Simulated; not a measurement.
# Au3Zn3Ce3, PBE: a self-consistent calculation at fixed positions

Program: an electronic-structure code (development build), plane waves with its own PAW datasets. The cell is a known structure type with other elements put in, then strained and with its atoms displaced. It was generated, and needn't be a real material.

## Input

Lengths are in Å, energies in eV and positions fractional. Keys for the starting density, mixing and convergence are left out.

```yaml
crystal:
  lattice:
    - [7.632232, 0.001079, -0.018216]
    - [-3.815181, 6.582459, 0.030501]
    - [-0.009539, 0.012937, 4.019846]
  atoms:
    - { symbol: Au, position: [0.988157, 0.993679, 0.984823] }
    - { symbol: Zn, position: [0.76945, 0.014995, 0.535608] }
    - { symbol: Zn, position: [0.242763, 0.251714, 0.483726] }
    - { symbol: Zn, position: [0.0078, 0.743527, 0.469632] }
    - { symbol: Au, position: [0.3388, 0.6731, 0.480327] }
    - { symbol: Au, position: [0.653423, 0.333707, 0.518399] }
    - { symbol: Ce, position: [0.416684, 0.994448, 0.016577] }
    - { symbol: Ce, position: [0.602688, 0.606009, 0.9934] }
    - { symbol: Ce, position: [0.010981, 0.421023, 0.999466] }
kpoints:
  mp_grid: { grid: [3, 3, 5], shift: [0.5, 0.5, 0.0] }
magnetization:
  spin_polarized: false
scf:
  occupations: { method: fermi_dirac }
  lower_state_search: "off"
hamiltonian:
  pseudopotentials: { kind: paw }
  xc: pbe
basis:
  ecutwfc: 420
```

## Result

- Free energy: -69136.9117 eV per cell, -7681.8791 eV per atom (its zero depends on the PAW datasets)
- Energy extrapolated to zero smearing: -69136.5875 eV per cell
- Valence electrons: 129
- k-points at the start of the run: 23
- Spin: not polarised

Electrons near each atom are the smooth valence density's integral over a sphere (radii in Å: Au 1.40, Zn 1.40, Ce 1.40). The spheres may overlap, only waves up to 11 Å⁻¹ are summed, and the values aren't ionic charges.

| Atom | Electrons |
|---|---|
| Au 1 | 17.91 |
| Zn 2 | 11.24 |
| Zn 3 | 11.13 |
| Zn 4 | 11.18 |
| Au 5 | 17.98 |
| Au 6 | 17.92 |
| Ce 7 | 9.33 |
| Ce 8 | 9.32 |
| Ce 9 | 9.31 |

Long-wave Fourier components of the smooth valence density, as its integral over the cell times exp(-iG·r), in electrons:

| h k l | d, Å | Re | Im |
|---|---|---|---|
| 1 0 0 | 6.604 | 4.70 | 0.52 |
| 1 -1 0 | 6.602 | 4.54 | 1.36 |
| 0 1 0 | 6.583 | 4.58 | 1.68 |
| 0 0 1 | 4.020 | -22.5 | 0.17 |
| 2 -1 0 | 3.816 | 24.9 | -1.04 |
| 1 1 0 | 3.805 | 24.7 | 7.98 |
| 1 -2 0 | 3.804 | 23.5 | 9.62 |
| 1 -1 -1 | 3.445 | 13.8 | -0.40 |
| 0 1 1 | 3.441 | 17.0 | 4.77 |
| 1 0 -1 | 3.435 | 19.3 | 2.10 |
| 1 0 1 | 3.432 | 7.01 | 2.22 |
| 1 -1 1 | 3.422 | 11.3 | 2.49 |
| 0 1 -1 | 3.421 | 9.85 | -0.32 |
| 2 0 0 | 3.302 | 3.26 | 0.64 |

This state isn't known to be the ground state.
